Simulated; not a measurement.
# Zn2N4Rh8, a composed functional: a self-consistent calculation at fixed positions

Program: an electronic-structure code (development build), plane waves with its own PAW datasets. The cell is a known structure type with other elements put in, at an estimated volume. It was generated, and needn't be a real material.

## Input

Lengths are in Å, energies in eV and positions fractional. Keys for the starting density, mixing and convergence are left out.

```yaml
crystal:
  lattice:
    - [0.0, 4.2809473, 4.2809473]
    - [4.2809473, 0.0, 4.2809473]
    - [4.2809473, 4.2809473, 0.0]
  atoms:
    - { symbol: Zn, position: [0.125, 0.125, 0.125] }
    - { symbol: Zn, position: [0.875, 0.875, 0.875] }
    - { symbol: "N", position: [0.5, 0.5, 0.5] }
    - { symbol: "N", position: [0.0, 0.5, 0.5] }
    - { symbol: "N", position: [0.5, 0.5, 0.0] }
    - { symbol: "N", position: [0.5, 0.0, 0.5] }
    - { symbol: Rh, position: [0.2636, 0.2636, 0.2636] }
    - { symbol: Rh, position: [0.2908, 0.7364, 0.7364] }
    - { symbol: Rh, position: [0.2636, 0.2636, 0.7092] }
    - { symbol: Rh, position: [0.7364, 0.2908, 0.7364] }
    - { symbol: Rh, position: [0.7092, 0.2636, 0.2636] }
    - { symbol: Rh, position: [0.7364, 0.7364, 0.7364] }
    - { symbol: Rh, position: [0.2636, 0.7092, 0.2636] }
    - { symbol: Rh, position: [0.7364, 0.7364, 0.2908] }
kpoints:
  mp_grid: { grid: [4, 4, 4], shift: [0.0, 0.0, 0.0] }
magnetization:
  spin_polarized: false
scf:
  occupations: { method: fermi_dirac }
  lower_state_search: "off"
hamiltonian:
  pseudopotentials: { kind: paw }
  xc: { exchange: r2scan, correlation: pbe }
basis:
  ecutwfc: 500
```

## Result

- Free energy: -59492.1161 eV per cell, -4249.4369 eV per atom (its zero depends on the PAW datasets)
- Energy extrapolated to zero smearing: -59491.9816 eV per cell
- Valence electrons: 180
- k-points at the start of the run: 8
- Spin: not polarised

Electrons near each atom are the smooth valence density's integral over a sphere (radii in Å: Zn 1.40, N 1.02, Rh 1.40). The spheres may overlap, only waves up to 11 Å⁻¹ are summed, and the values aren't ionic charges.

| Atom | Electrons |
|---|---|
| Zn 1 | 13.71 |
| Zn 2 | 13.71 |
| N 3 | 5.14 |
| N 4 | 5.14 |
| N 5 | 5.14 |
| N 6 | 5.14 |
| Rh 7 | 16.99 |
| Rh 8 | 16.99 |
| Rh 9 | 16.99 |
| Rh 10 | 16.99 |
| Rh 11 | 16.99 |
| Rh 12 | 16.99 |
| Rh 13 | 16.99 |
| Rh 14 | 16.99 |

Long-wave Fourier components of the smooth valence density, as its integral over the cell times exp(-iG·r), in electrons:

| h k l | d, Å | Re | Im |
|---|---|---|---|
| 0 0 1 | 4.943 | -8.19 | 0.00 |
| 0 1 0 | 4.943 | -8.19 | 0.00 |
| 1 0 0 | 4.943 | -8.19 | 0.00 |
| 1 1 1 | 4.943 | 8.19 | 0.00 |
| 0 1 -1 | 3.027 | 19.5 | 0.00 |
| 1 0 -1 | 3.027 | 19.5 | 0.00 |
| 1 1 2 | 3.027 | -19.5 | 0.00 |
| 1 2 1 | 3.027 | -19.5 | 0.00 |
| 1 -1 0 | 3.027 | 19.5 | 0.00 |
| 2 1 1 | 3.027 | -19.5 | 0.00 |
| 0 1 2 | 2.582 | -13.4 | 0.00 |
| 0 2 1 | 2.582 | -13.4 | 0.00 |
| 1 0 2 | 2.582 | -13.4 | 0.00 |
| 1 1 -1 | 2.582 | 13.4 | 0.00 |

This state isn't known to be the ground state.
